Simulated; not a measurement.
# Tm4Ge8, PBE: a self-consistent calculation at fixed positions

Program: an electronic-structure code (development build), plane waves with its own PAW datasets. The cell is strained, with displaced atoms. It was generated, and needn't be a real material.

## Input

Lengths are in Å, energies in eV and positions fractional. Keys for the starting density, mixing and convergence are left out.

```yaml
crystal:
  lattice:
    - [4.126796, -0.053277, 0.020385]
    - [2.168159, -7.976417, 0.039272]
    - [-0.039376, 0.028566, -7.767668]
  atoms:
    - { symbol: Tm, position: [0.134734, 0.792386, 0.384542] }
    - { symbol: Tm, position: [0.089495, 0.791519, 0.875274] }
    - { symbol: Tm, position: [0.924777, 0.19767, 0.133981] }
    - { symbol: Tm, position: [0.911035, 0.206376, 0.624886] }
    - { symbol: Ge, position: [0.724618, 0.510808, 0.368856] }
    - { symbol: Ge, position: [0.730359, 0.496707, 0.861389] }
    - { symbol: Ge, position: [0.237789, 0.50215, 0.127992] }
    - { symbol: Ge, position: [0.269528, 0.491834, 0.62969] }
    - { symbol: Ge, position: [0.461604, 0.107913, 0.382836] }
    - { symbol: Ge, position: [0.445905, 0.108885, 0.899003] }
    - { symbol: Ge, position: [0.557276, 0.90044, 0.122452] }
    - { symbol: Ge, position: [0.539759, 0.895516, 0.625115] }
kpoints:
  mp_grid: { grid: [5, 3, 3], shift: [0.5, 0.5, 0.5] }
magnetization:
  spin_polarized: false
scf:
  occupations: { method: fermi_dirac }
  lower_state_search: "off"
hamiltonian:
  pseudopotentials: { kind: paw }
  xc: pbe
basis:
  ecutwfc: 420
```

## Result

- Free energy: -86010.6566 eV per cell, -7167.5547 eV per atom (its zero depends on the PAW datasets)
- Energy extrapolated to zero smearing: -86009.9221 eV per cell
- Valence electrons: 204
- k-points at the start of the run: 23
- Spin: not polarised

Electrons near each atom are the smooth valence density's integral over a sphere (radii in Å: Tm 1.40, Ge 1.40). The spheres may overlap, only waves up to 11 Å⁻¹ are summed, and the values aren't ionic charges.

| Atom | Electrons |
|---|---|
| Tm 1 | 20.93 |
| Tm 2 | 20.91 |
| Tm 3 | 20.95 |
| Tm 4 | 20.93 |
| Ge 5 | 12.81 |
| Ge 6 | 12.81 |
| Ge 7 | 12.76 |
| Ge 8 | 12.84 |
| Ge 9 | 13.07 |
| Ge 10 | 13.05 |
| Ge 11 | 13.09 |
| Ge 12 | 13.02 |

Long-wave Fourier components of the smooth valence density, as the integral over the cell of the density times exp(-iG·r), in electrons:

| h k l | d, Å | Re | Im |
|---|---|---|---|
| 0 1 0 | 7.948 | 12.9 | -0.24 |
| 0 0 1 | 7.767 | -1.11 | -0.31 |
| 0 1 -1 | 5.575 | 2.22 | 1.57 |
| 0 1 1 | 5.535 | 0.51 | -2.76 |
| 1 1 0 | 4.019 | 17.2 | -3.25 |
| 0 2 0 | 3.974 | -6.07 | -2.96 |
| 1 0 0 | 3.968 | 12.6 | -5.20 |
| 0 0 2 | 3.884 | 1.15 | -0.73 |
| 1 1 -1 | 3.586 | -3.61 | 3.15 |
| 1 1 1 | 3.553 | -7.32 | 4.53 |
| 0 2 -1 | 3.548 | 7.40 | -0.39 |
| 1 0 -1 | 3.545 | 5.02 | 0.40 |
| 0 2 1 | 3.527 | -3.04 | -2.66 |
| 1 0 1 | 3.523 | 1.26 | 2.26 |

This state isn't known to be the ground state. Spin polarisation was switched off, and a magnetic state may lie much lower.
